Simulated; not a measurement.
# I4Tl2Ag2, PBE: a self-consistent calculation at fixed positions

Program: an electronic-structure code (development build), plane waves with its own PAW datasets. The cell is disordered. It was generated, and needn't be a real material.

## Input

Lengths are in Å, energies in eV and positions fractional. Keys for the starting density, mixing and convergence are left out.

```yaml
crystal:
  lattice:
    - [6.813027, -0.527878, 0.455178]
    - [-1.641877, 5.827398, 1.890791]
    - [-0.940777, 0.300624, 7.674579]
  atoms:
    - { symbol: I, position: [0.156065, 0.979825, 0.881612] }
    - { symbol: I, position: [0.379878, 0.846649, 0.583057] }
    - { symbol: I, position: [0.268286, 0.43852, 0.038955] }
    - { symbol: I, position: [0.971942, 0.277966, 0.492751] }
    - { symbol: Tl, position: [0.566574, 0.067133, 0.139206] }
    - { symbol: Tl, position: [0.493686, 0.452339, 0.438175] }
    - { symbol: Ag, position: [0.83959, 0.531274, 0.766209] }
    - { symbol: Ag, position: [0.975121, 0.868422, 0.310117] }
kpoints:
  mp_grid: { grid: [3, 3, 3], shift: [0.0, 0.5, 0.5] }
magnetization:
  spin_polarized: false
scf:
  occupations: { method: fermi_dirac }
  lower_state_search: "off"
hamiltonian:
  pseudopotentials: { kind: paw }
  xc: pbe
basis:
  ecutwfc: 420
```

## Result

- Free energy: -68120.6026 eV per cell, -8515.0753 eV per atom (its zero depends on the PAW datasets)
- Energy extrapolated to zero smearing: -68120.5564 eV per cell
- Valence electrons: 132
- k-points at the start of the run: 14
- Spin: not polarised

Electrons near each atom are the smooth valence density's integral over a sphere (radii in Å: I 1.40, Tl 1.40, Ag 1.40). The spheres may overlap, only waves up to 11 Å⁻¹ are summed, and the values aren't ionic charges.

| Atom | Electrons |
|---|---|
| I 1 | 15.03 |
| I 2 | 15.04 |
| I 3 | 15.03 |
| I 4 | 15.01 |
| Tl 5 | 11.13 |
| Tl 6 | 11.15 |
| Ag 7 | 17.73 |
| Ag 8 | 17.74 |

Long-wave Fourier components of the smooth valence density, as its integral over the cell times exp(-iG·r), in electrons:

| h k l | d, Å | Re | Im |
|---|---|---|---|
| 0 0 1 | 7.197 | -10.4 | 1.72 |
| 1 0 0 | 6.502 | 15.5 | -13.8 |
| 0 1 0 | 5.621 | 1.13 | 2.15 |
| 0 1 1 | 5.505 | -2.84 | -17.2 |
| 1 -1 0 | 5.104 | 1.04 | -12.1 |
| 1 0 1 | 4.978 | -1.38 | -8.13 |
| 1 -1 -1 | 4.860 | -8.07 | 9.12 |
| 1 0 -1 | 4.685 | -3.14 | -16.5 |
| 0 1 -1 | 3.809 | 5.67 | 8.24 |
| 1 1 1 | 3.754 | 27.9 | 13.7 |
| 1 1 0 | 3.721 | 6.74 | -10.6 |
| 0 1 2 | 3.702 | -11.2 | -20.4 |
| 1 -1 1 | 3.700 | 19.3 | -22.6 |
| 0 0 2 | 3.599 | 9.00 | 7.38 |

This state isn't known to be the ground state.
